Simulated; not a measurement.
# Ga2Ti2Co4, PBE: a self-consistent calculation at fixed positions

Program: an electronic-structure code (development build), plane waves with its own PAW datasets. The cell is strained, with displaced atoms. It was generated, and needn't be a real material.

## Input

Lengths are in Å, energies in eV and positions fractional. Keys for the starting density, mixing and convergence are left out.

```yaml
crystal:
  lattice:
    - [-2.902156, 0.0005, 2.895546]
    - [2.904771, -0.004623, 2.898161]
    - [-0.005124, 5.774576, -0.004123]
  atoms:
    - { symbol: Ga, position: [0.025569, 0.018548, 0.987863] }
    - { symbol: Ga, position: [0.519206, 0.460106, 0.489813] }
    - { symbol: Ti, position: [0.962765, 0.99803, 0.507579] }
    - { symbol: Ti, position: [0.457902, 0.51715, 0.99643] }
    - { symbol: Co, position: [0.028658, 0.505784, 0.261366] }
    - { symbol: Co, position: [0.49895, 0.974538, 0.721471] }
    - { symbol: Co, position: [0.007595, 0.498411, 0.758112] }
    - { symbol: Co, position: [0.496899, 0.950974, 0.248679] }
kpoints:
  mp_grid: { grid: [5, 5, 3], shift: [0.5, 0.5, 0.0] }
magnetization:
  spin_polarized: false
scf:
  occupations: { method: fermi_dirac }
  lower_state_search: "off"
hamiltonian:
  pseudopotentials: { kind: paw }
  xc: pbe
basis:
  ecutwfc: 420
```

## Result

- Free energy: -33073.0723 eV per cell, -4134.1340 eV per atom (its zero depends on the PAW datasets)
- Energy extrapolated to zero smearing: -33072.9591 eV per cell
- Valence electrons: 118
- k-points at the start of the run: 38
- Spin: not polarised

Electrons near each atom are the smooth valence density's integral over a sphere (radii in Å: Ga 1.40, Ti 1.40, Co 1.39). The spheres may overlap, only waves up to 11 Å⁻¹ are summed, and the values aren't ionic charges.

| Atom | Electrons |
|---|---|
| Ga 1 | 12.52 |
| Ga 2 | 12.60 |
| Ti 3 | 11.44 |
| Ti 4 | 11.39 |
| Co 5 | 17.02 |
| Co 6 | 17.08 |
| Co 7 | 17.02 |
| Co 8 | 17.03 |

Long-wave Fourier components of the smooth valence density, as the integral over the cell of the density times exp(-iG·r), in electrons:

| h k l | d, Å | Re | Im |
|---|---|---|---|
| 0 0 1 | 5.775 | -2.97 | 0.63 |
| 0 1 0 | 4.103 | -0.54 | 4.30 |
| 1 0 0 | 4.100 | -0.23 | -4.34 |
| 0 1 -1 | 3.348 | -1.46 | -0.10 |
| 1 0 1 | 3.343 | 3.90 | -4.53 |
| 1 0 -1 | 3.342 | 7.47 | -8.47 |
| 0 1 1 | 3.341 | 3.55 | 3.41 |
| 1 -1 0 | 2.904 | -18.1 | 8.53 |
| 1 1 0 | 2.897 | -17.2 | -1.35 |
| 0 0 2 | 2.887 | -16.8 | 0.61 |
| 1 -1 1 | 2.596 | 4.74 | 3.52 |
| 1 -1 -1 | 2.592 | 0.19 | 2.95 |
| 1 1 -1 | 2.591 | 1.69 | -3.74 |
| 1 1 1 | 2.588 | 2.37 | -3.82 |

This state isn't known to be the ground state. Spin polarisation was switched off, and a magnetic state may lie much lower.
